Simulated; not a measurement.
# Li2Be2B2O6, BLYP: a self-consistent calculation at fixed positions

Program: an electronic-structure code (development build), plane waves with its own PAW datasets. The cell is a known structure type with other elements put in, at an estimated volume, with no exact symmetry. It was generated, and needn't be a real material.

## Input

Lengths are in Å, energies in eV and positions fractional. Keys for the starting density, mixing and convergence are left out.

```yaml
crystal:
  lattice:
    - [4.74260028, 0.05318939, -0.0049641]
    - [2.3747486, 4.18473218, 0.01967166]
    - [1.87760641, 1.5634181, 5.54234988]
  atoms:
    - { symbol: Li, position: [0.752176, 0.11774, 0.158031] }
    - { symbol: Li, position: [0.259484, 0.873775, 0.836531] }
    - { symbol: Be, position: [0.351472, 0.740682, 0.339822] }
    - { symbol: Be, position: [0.627363, 0.299753, 0.656593] }
    - { symbol: B, position: [0.077445, 0.405223, 0.272276] }
    - { symbol: B, position: [0.93707, 0.594876, 0.734115] }
    - { symbol: O, position: [0.124164, 0.703128, 0.205043] }
    - { symbol: O, position: [0.866001, 0.306562, 0.804822] }
    - { symbol: O, position: [0.325547, 0.095232, 0.26298] }
    - { symbol: O, position: [0.659635, 0.890181, 0.739854] }
    - { symbol: O, position: [0.247866, 0.588858, 0.656044] }
    - { symbol: O, position: [0.74807, 0.427802, 0.327514] }
kpoints:
  mp_grid: { grid: [5, 5, 3], shift: [0.0, 0.0, 0.5] }
magnetization:
  spin_polarized: false
scf:
  occupations: { method: fermi_dirac }
  lower_state_search: "off"
hamiltonian:
  pseudopotentials: { kind: paw }
  xc: blyp
basis:
  ecutwfc: 420
```

## Result

- Free energy: -4341.1919 eV per cell, -361.7660 eV per atom (its zero depends on the PAW datasets)
- Energy extrapolated to zero smearing: -4341.1919 eV per cell
- Valence electrons: 52
- k-points at the start of the run: 38
- Spin: not polarised

Electrons near each atom are the smooth valence density's integral over a sphere (radii in Å: Li 1.40, Be 1.31, B 1.15, O 0.95). The spheres may overlap, only waves up to 11 Å⁻¹ are summed, and the values aren't ionic charges.

| Atom | Electrons |
|---|---|
| Li 1 | 3.59 |
| Li 2 | 3.62 |
| Be 3 | 4.16 |
| Be 4 | 3.50 |
| B 5 | 4.81 |
| B 6 | 4.94 |
| O 7 | 5.90 |
| O 8 | 5.88 |
| O 9 | 5.97 |
| O 10 | 5.91 |
| O 11 | 5.97 |
| O 12 | 5.89 |

Long-wave Fourier components of the smooth valence density, as its integral over the cell times exp(-iG·r), in electrons:

| h k l | d, Å | Re | Im |
|---|---|---|---|
| 0 0 1 | 5.536 | -2.36 | -0.38 |
| 1 0 0 | 4.052 | 3.72 | -0.17 |
| 0 1 0 | 4.000 | -3.86 | 1.11 |
| 1 1 1 | 3.954 | -0.81 | -0.64 |
| 1 1 0 | 3.796 | 1.52 | -1.07 |
| 0 1 1 | 3.767 | 0.95 | -0.91 |
| 1 0 1 | 3.533 | -3.04 | 0.25 |
| 1 0 -1 | 3.058 | 7.18 | 1.50 |
| 0 1 -1 | 2.889 | 7.92 | -0.38 |
| 1 1 2 | 2.842 | 18.0 | 0.73 |
| 0 0 2 | 2.768 | -23.5 | 0.19 |
| 1 1 -1 | 2.671 | 1.72 | -0.18 |
| 0 1 2 | 2.638 | 5.74 | -0.63 |
| 1 0 2 | 2.465 | -7.42 | -0.26 |

This state isn't known to be the ground state.
